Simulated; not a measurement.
# Si2H2Fe6Pd2, r2SCAN: a self-consistent calculation at fixed positions

Program: an electronic-structure code (development build), plane waves with its own PAW datasets. The cell is a stack of two films. It was generated, and needn't be a real material.

## Input

Lengths are in Å, energies in eV and positions fractional. Keys for the starting density, mixing and convergence are left out.

```yaml
crystal:
  lattice:
    - [3.91891, 0.110987, 0.073855]
    - [-0.877724, 3.59185, 0.023232]
    - [0.267131, 0.161769, 14.041265]
  atoms:
    - { symbol: Si, position: [0.644129, 0.221962, 0.099987] }
    - { symbol: Si, position: [0.995017, 0.906222, 0.042184] }
    - { symbol: H, position: [0.651474, 0.221387, 0.198778] }
    - { symbol: H, position: [0.001585, 0.86891, 0.325257] }
    - { symbol: Fe, position: [0.501442, 0.019386, 0.468842] }
    - { symbol: Fe, position: [0.518869, 0.042366, 0.759865] }
    - { symbol: Fe, position: [0.515677, 0.511657, 0.620107] }
    - { symbol: Fe, position: [0.535311, 0.52027, 0.912608] }
    - { symbol: Fe, position: [0.01233, 0.535591, 0.466361] }
    - { symbol: Fe, position: [0.008302, 0.551344, 0.764085] }
    - { symbol: Pd, position: [0.985773, 0.999106, 0.612832] }
    - { symbol: Pd, position: [0.989155, 0.039568, 0.909127] }
kpoints:
  mp_grid: { grid: [5, 5, 2], shift: [0.0, 0.0, 0.5] }
magnetization:
  spin_polarized: false
scf:
  occupations: { method: fermi_dirac }
  lower_state_search: "off"
hamiltonian:
  pseudopotentials: { kind: paw }
  xc: r2scan
basis:
  ecutwfc: 500
```

## Result

- Free energy: -42177.6034 eV per cell, -3514.8003 eV per atom (its zero depends on the PAW datasets)
- Energy extrapolated to zero smearing: -42177.1594 eV per cell
- Valence electrons: 142
- k-points at the start of the run: 25
- Spin: not polarised

Electrons near each atom are the smooth valence density's integral over a sphere (radii in Å: Si 1.40, H 0.66, Fe 1.40, Pd 1.40). The spheres may overlap, only waves up to 11 Å⁻¹ are summed, and the values aren't ionic charges.

| Atom | Electrons |
|---|---|
| Si 1 | 3.64 |
| Si 2 | 4.43 |
| H 3 | 0.76 |
| H 4 | 0.47 |
| Fe 5 | 15.27 |
| Fe 6 | 15.50 |
| Fe 7 | 15.57 |
| Fe 8 | 15.50 |
| Fe 9 | 15.30 |
| Fe 10 | 15.50 |
| Pd 11 | 17.38 |
| Pd 12 | 17.83 |

Long-wave Fourier components of the smooth valence density, as its integral over the cell times exp(-iG·r), in electrons:

| h k l | d, Å | Re | Im |
|---|---|---|---|
| 0 0 1 | 14.031 | -18.5 | 59.9 |
| 0 0 2 | 7.016 | 17.3 | 8.96 |
| 0 0 3 | 4.677 | -14.0 | 5.99 |
| 1 0 0 | 3.831 | 2.95 | 8.39 |
| 1 0 1 | 3.735 | -2.67 | 4.21 |
| 1 0 -1 | 3.657 | 3.74 | 3.07 |
| 0 1 0 | 3.615 | 3.81 | 0.41 |
| 0 1 1 | 3.519 | -0.93 | -4.42 |
| 0 0 4 | 3.508 | -0.11 | 22.7 |
| 0 1 -1 | 3.482 | 1.11 | -3.70 |
| 1 0 2 | 3.423 | 2.86 | 2.69 |
| 1 0 -2 | 3.304 | 0.95 | -2.22 |
| 0 1 2 | 3.242 | 1.32 | -0.91 |
| 0 1 -2 | 3.186 | 1.75 | 1.79 |

This state isn't known to be the ground state.
